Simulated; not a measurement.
# P4Cu2Y2, r2SCAN: a self-consistent calculation at fixed positions

Program: an electronic-structure code (development build), plane waves with its own PAW datasets. The cell is strained, with displaced atoms. It was generated, and needn't be a real material.

## Input

Lengths are in Å, energies in eV and positions fractional. Keys for the starting density, mixing and convergence are left out.

```yaml
crystal:
  lattice:
    - [2.727001, 2.755511, 0.006252]
    - [2.662427, -2.691626, -0.0137]
    - [0.013648, -0.036171, -9.9644]
  atoms:
    - { symbol: P, position: [0.236246, 0.250575, 0.000928] }
    - { symbol: P, position: [0.751251, 0.762433, 0.001902] }
    - { symbol: Cu, position: [0.252016, 0.229974, 0.502098] }
    - { symbol: Cu, position: [0.751745, 0.735134, 0.502574] }
    - { symbol: "Y", position: [0.247095, 0.754986, 0.76258] }
    - { symbol: "Y", position: [0.743658, 0.2543, 0.233618] }
    - { symbol: P, position: [0.248342, 0.764311, 0.341919] }
    - { symbol: P, position: [0.769183, 0.263867, 0.65357] }
kpoints:
  mp_grid: { grid: [5, 5, 2], shift: [0.5, 0.5, 0.5] }
magnetization:
  spin_polarized: false
scf:
  occupations: { method: fermi_dirac, width: 0.0167 }
  lower_state_search: "off"
hamiltonian:
  pseudopotentials: { kind: paw }
  xc: r2scan
basis:
  ecutwfc: 500
```

## Result

- Free energy: -24026.0147 eV per cell, -3003.2518 eV per atom (its zero depends on the PAW datasets)
- Energy extrapolated to zero smearing: -24026.0124 eV per cell
- Valence electrons: 80
- k-points at the start of the run: 25
- Spin: not polarised

Electrons near each atom are the smooth valence density's integral over a sphere (radii in Å: P 1.39, Cu 1.40, Y 1.40). The spheres may overlap, only waves up to 11 Å⁻¹ are summed, and the values aren't ionic charges.

| Atom | Electrons |
|---|---|
| P 1 | 4.32 |
| P 2 | 4.33 |
| Cu 3 | 18.75 |
| Cu 4 | 18.76 |
| Y 5 | 8.81 |
| Y 6 | 8.81 |
| P 7 | 4.69 |
| P 8 | 4.75 |

Long-wave Fourier components of the smooth valence density, as its integral over the cell times exp(-iG·r), in electrons:

| h k l | d, Å | Re | Im |
|---|---|---|---|
| 0 0 1 | 9.964 | -31.1 | 0.41 |
| 0 0 2 | 4.982 | 22.6 | -1.58 |
| 1 0 0 | 3.877 | 0.46 | -0.01 |
| 0 1 0 | 3.786 | 0.75 | 0.04 |
| 1 0 -1 | 3.617 | -8.23 | -0.49 |
| 1 0 1 | 3.609 | 8.31 | 0.73 |
| 0 1 1 | 3.547 | -8.55 | -0.18 |
| 0 1 -1 | 3.530 | 7.87 | -0.14 |
| 0 0 3 | 3.321 | -25.1 | 1.32 |
| 1 0 -2 | 3.064 | -5.36 | 0.31 |
| 1 0 2 | 3.055 | 5.65 | 0.00 |
| 0 1 2 | 3.025 | -4.59 | 0.26 |
| 0 1 -2 | 3.004 | 5.65 | -0.43 |
| 1 -1 0 | 2.723 | 18.4 | -3.80 |

This state isn't known to be the ground state.
